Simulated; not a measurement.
# AlLiGe, PBE: a self-consistent calculation at fixed positions

Program: an electronic-structure code (development build), plane waves with its own PAW datasets. The cell is a known structure type with other elements put in, then strained and with its atoms displaced. It was generated, and needn't be a real material.

## Input

Lengths are in Å, energies in eV and positions fractional. Keys for the starting density, mixing and convergence are left out.

```yaml
crystal:
  lattice:
    - [-0.056504, 2.889252, 2.945603]
    - [3.000059, -0.059115, 2.948215]
    - [2.915128, 2.806933, 0.025816]
  atoms:
    - { symbol: Al, position: [0.991197, 0.022034, 0.988627] }
    - { symbol: Li, position: [0.495244, 0.495963, 0.501683] }
    - { symbol: Ge, position: [0.275322, 0.247074, 0.201011] }
kpoints:
  mp_grid: { grid: [5, 5, 5], shift: [0.5, 0.0, 0.0] }
magnetization:
  spin_polarized: false
scf:
  occupations: { method: fermi_dirac }
  lower_state_search: "off"
hamiltonian:
  pseudopotentials: { kind: paw }
  xc: pbe
basis:
  ecutwfc: 420
```

## Result

- Free energy: -5037.8022 eV per cell, -1679.2674 eV per atom (its zero depends on the PAW datasets)
- Energy extrapolated to zero smearing: -5037.7988 eV per cell
- Valence electrons: 20
- k-points at the start of the run: 63
- Spin: not polarised

Electrons near each atom are the smooth valence density's integral over a sphere (radii in Å: Al 1.40, Li 1.40, Ge 1.40). The spheres may overlap, only waves up to 11 Å⁻¹ are summed, and the values aren't ionic charges.

| Atom | Electrons |
|---|---|
| Al 1 | 2.17 |
| Li 2 | 3.06 |
| Ge 3 | 13.30 |

Long-wave Fourier components of the smooth valence density, as the integral over the cell of the density times exp(-iG·r), in electrons:

| h k l | d, Å | Re | Im |
|---|---|---|---|
| 0 1 0 | 3.440 | -1.01 | -10.7 |
| 1 0 0 | 3.437 | -2.87 | -10.4 |
| 1 1 1 | 3.349 | -2.96 | 10.1 |
| 0 0 1 | 3.310 | 1.87 | -9.70 |
| 0 1 1 | 2.983 | -6.87 | -3.14 |
| 1 1 0 | 2.934 | -7.25 | 1.42 |
| 1 0 1 | 2.875 | -7.17 | -1.32 |
| 1 -1 0 | 2.122 | 8.95 | -1.34 |
| 1 2 1 | 2.102 | 8.84 | 1.50 |
| 1 0 -1 | 2.082 | 8.09 | -3.30 |
| 2 1 1 | 2.062 | 8.79 | 0.17 |
| 0 1 -1 | 2.045 | 8.47 | -2.04 |
| 1 1 2 | 2.022 | 7.84 | 3.37 |
| 0 2 1 | 1.818 | -3.87 | 6.17 |

This state isn't known to be the ground state.
